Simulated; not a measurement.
# Sr2Mg2F8, r2SCAN: a self-consistent calculation at fixed positions

Program: an electronic-structure code (development build), plane waves with its own PAW datasets. The cell is strained, with displaced atoms. It was generated, and needn't be a real material.

## Input

Lengths are in Å, energies in eV and positions fractional. Keys for the starting density, mixing and convergence are left out.

```yaml
crystal:
  lattice:
    - [3.877466, -0.000367, -0.004948]
    - [1.939409, -7.160494, 0.004304]
    - [0.007086, 0.005276, -5.572664]
  atoms:
    - { symbol: Sr, position: [0.294464, 0.315494, 0.959446] }
    - { symbol: Sr, position: [0.610191, 0.664887, 0.398505] }
    - { symbol: Mg, position: [0.860528, 0.186932, 0.362207] }
    - { symbol: Mg, position: [0.114614, 0.825226, 0.886275] }
    - { symbol: F, position: [0.905411, 0.316066, 0.700164] }
    - { symbol: F, position: [0.142751, 0.703585, 0.162387] }
    - { symbol: F, position: [0.106356, 0.926924, 0.536687] }
    - { symbol: F, position: [0.965857, 0.097215, 0.058127] }
    - { symbol: F, position: [0.789272, 0.380246, 0.190576] }
    - { symbol: F, position: [0.19305, 0.607701, 0.741617] }
    - { symbol: F, position: [0.41527, 0.159774, 0.388367] }
    - { symbol: F, position: [0.63777, 0.83857, 0.868054] }
kpoints:
  mp_grid: { grid: [5, 3, 3], shift: [0.5, 0.0, 0.5] }
magnetization:
  spin_polarized: false
scf:
  occupations: { method: gaussian, width: 0.0483 }
  lower_state_search: "off"
hamiltonian:
  pseudopotentials: { kind: paw }
  xc: r2scan
basis:
  ecutwfc: 500
```

## Result

- Free energy: -17462.5802 eV per cell, -1455.2150 eV per atom (its zero depends on the PAW datasets)
- Energy extrapolated to zero smearing: -17462.5802 eV per cell
- Valence electrons: 96
- k-points at the start of the run: 23
- Spin: not polarised

Electrons near each atom are the smooth valence density's integral over a sphere (radii in Å: Sr 1.40, Mg 1.40, F 0.96). The spheres may overlap, only waves up to 11 Å⁻¹ are summed, and the values aren't ionic charges.

| Atom | Electrons |
|---|---|
| Sr 1 | 8.24 |
| Sr 2 | 8.07 |
| Mg 3 | 11.05 |
| Mg 4 | 10.86 |
| F 5 | 6.79 |
| F 6 | 6.84 |
| F 7 | 6.77 |
| F 8 | 6.83 |
| F 9 | 6.90 |
| F 10 | 6.82 |
| F 11 | 6.81 |
| F 12 | 6.80 |

Long-wave Fourier components of the smooth valence density, as its integral over the cell times exp(-iG·r), in electrons:

| h k l | d, Å | Re | Im |
|---|---|---|---|
| 0 1 0 | 7.160 | 4.13 | -1.71 |
| 0 0 1 | 5.573 | 4.82 | -2.49 |
| 0 1 -1 | 4.402 | 10.5 | 5.23 |
| 0 1 1 | 4.394 | -14.1 | 4.20 |
| 1 1 0 | 3.743 | 18.7 | -3.70 |
| 1 0 0 | 3.743 | 18.7 | -3.16 |
| 0 2 0 | 3.580 | -23.2 | 0.29 |
| 1 0 1 | 3.111 | 15.9 | -1.96 |
| 1 1 1 | 3.110 | -6.52 | 3.50 |
| 1 1 -1 | 3.104 | 5.34 | 14.3 |
| 1 0 -1 | 3.103 | -4.49 | -9.07 |
| 0 2 -1 | 3.015 | 12.9 | 9.04 |
| 1 2 0 | 3.010 | -5.19 | 2.69 |
| 0 2 1 | 3.010 | -20.5 | 14.4 |

This state isn't known to be the ground state.
